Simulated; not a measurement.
# Ba4Mg4F16, a composed functional: a self-consistent calculation at fixed positions

Program: an electronic-structure code (development build), plane waves with its own PAW datasets. The cell is strained, with displaced atoms. It was generated, and needn't be a real material.

## Input

Lengths are in Å, energies in eV and positions fractional. Keys for the starting density, mixing and convergence are left out.

```yaml
crystal:
  lattice:
    - [4.160609, -0.014756, 5.873752]
    - [2.09532, -7.351409, 0.007741]
    - [4.182702, 0.003956, -5.889409]
  atoms:
    - { symbol: Ba, position: [0.179105, 0.302128, 0.64013] }
    - { symbol: Ba, position: [0.715132, 0.291198, 0.165133] }
    - { symbol: Ba, position: [0.11448, 0.697892, 0.0545] }
    - { symbol: Ba, position: [0.578812, 0.692137, 0.55055] }
    - { symbol: Mg, position: [0.178758, 0.185554, 0.180002] }
    - { symbol: Mg, position: [0.700646, 0.203194, 0.703509] }
    - { symbol: Mg, position: [0.046835, 0.823658, 0.52601] }
    - { symbol: Mg, position: [0.548539, 0.825784, 0.035738] }
    - { symbol: F, position: [0.035075, 0.389334, 0.250537] }
    - { symbol: F, position: [0.583584, 0.39893, 0.755322] }
    - { symbol: F, position: [0.022795, 0.624519, 0.689954] }
    - { symbol: F, position: [0.470276, 0.606538, 0.193725] }
    - { symbol: F, position: [0.271762, 0.318893, 0.988748] }
    - { symbol: F, position: [0.803314, 0.332696, 0.520728] }
    - { symbol: F, position: [0.210739, 0.639679, 0.458017] }
    - { symbol: F, position: [0.714145, 0.69618, 0.942506] }
    - { symbol: F, position: [0.103318, 0.04671, 0.391384] }
    - { symbol: F, position: [0.59494, 0.036896, 0.899046] }
    - { symbol: F, position: [0.358903, 0.967865, 0.16041] }
    - { symbol: F, position: [0.881078, 0.978893, 0.65626] }
    - { symbol: F, position: [0.450418, 0.14617, 0.444494] }
    - { symbol: F, position: [0.967334, 0.143133, 0.972498] }
    - { symbol: F, position: [0.278544, 0.871584, 0.801696] }
    - { symbol: F, position: [0.811763, 0.817866, 0.317147] }
kpoints:
  mp_grid: { grid: [3, 3, 3], shift: [0.5, 0.5, 0.0] }
magnetization:
  spin_polarized: false
scf:
  occupations: { method: fermi_dirac }
  lower_state_search: "off"
hamiltonian:
  pseudopotentials: { kind: paw }
  xc: { exchange: { rpbe: 0.74, b88: 0.26 }, correlation: vwn5 }
basis:
  ecutwfc: 420
```

## Result

- Free energy: -45025.5249 eV per cell, -1876.0635 eV per atom (its zero depends on the PAW datasets)
- Energy extrapolated to zero smearing: -45025.5249 eV per cell
- Valence electrons: 192
- k-points at the start of the run: 14
- Spin: not polarised

Electrons near each atom are the smooth valence density's integral over a sphere (radii in Å: Ba 1.40, Mg 1.40, F 0.96). The spheres may overlap, only waves up to 11 Å⁻¹ are summed, and the values aren't ionic charges.

| Atom | Electrons |
|---|---|
| Ba 1 | 7.40 |
| Ba 2 | 7.37 |
| Ba 3 | 7.39 |
| Ba 4 | 7.36 |
| Mg 5 | 10.06 |
| Mg 6 | 9.92 |
| Mg 7 | 10.17 |
| Mg 8 | 9.95 |
| F 9 | 6.80 |
| F 10 | 6.83 |
| F 11 | 6.80 |
| F 12 | 6.78 |
| F 13 | 6.78 |
| F 14 | 6.80 |
| F 15 | 6.79 |
| F 16 | 6.80 |
| F 17 | 6.79 |
| F 18 | 6.78 |
| F 19 | 6.78 |
| F 20 | 6.76 |
| F 21 | 6.73 |
| F 22 | 6.79 |
| F 23 | 6.76 |
| F 24 | 6.78 |

Long-wave Fourier components of the smooth valence density, as its integral over the cell times exp(-iG·r), in electrons:

| h k l | d, Å | Re | Im |
|---|---|---|---|
| 0 1 0 | 7.349 | 13.4 | -1.75 |
| 0 0 1 | 6.641 | -0.28 | -0.19 |
| 1 0 0 | 6.613 | 6.16 | -3.01 |
| 1 0 -1 | 5.881 | -2.13 | 0.88 |
| 0 1 1 | 5.597 | 4.82 | -0.90 |
| 1 1 0 | 5.593 | 2.08 | -4.85 |
| 1 1 -1 | 4.599 | 2.59 | -30.8 |
| 1 -1 -1 | 4.585 | -5.64 | 28.6 |
| 0 1 -1 | 4.452 | 4.00 | -0.65 |
| 1 -1 0 | 4.437 | -1.42 | 1.47 |
| 1 1 1 | 4.016 | -38.2 | -1.79 |
| 1 0 1 | 4.010 | -36.5 | -3.88 |
| 0 2 0 | 3.674 | -29.6 | -1.68 |
| 1 2 0 | 3.578 | -9.18 | -5.98 |

This state isn't known to be the ground state.
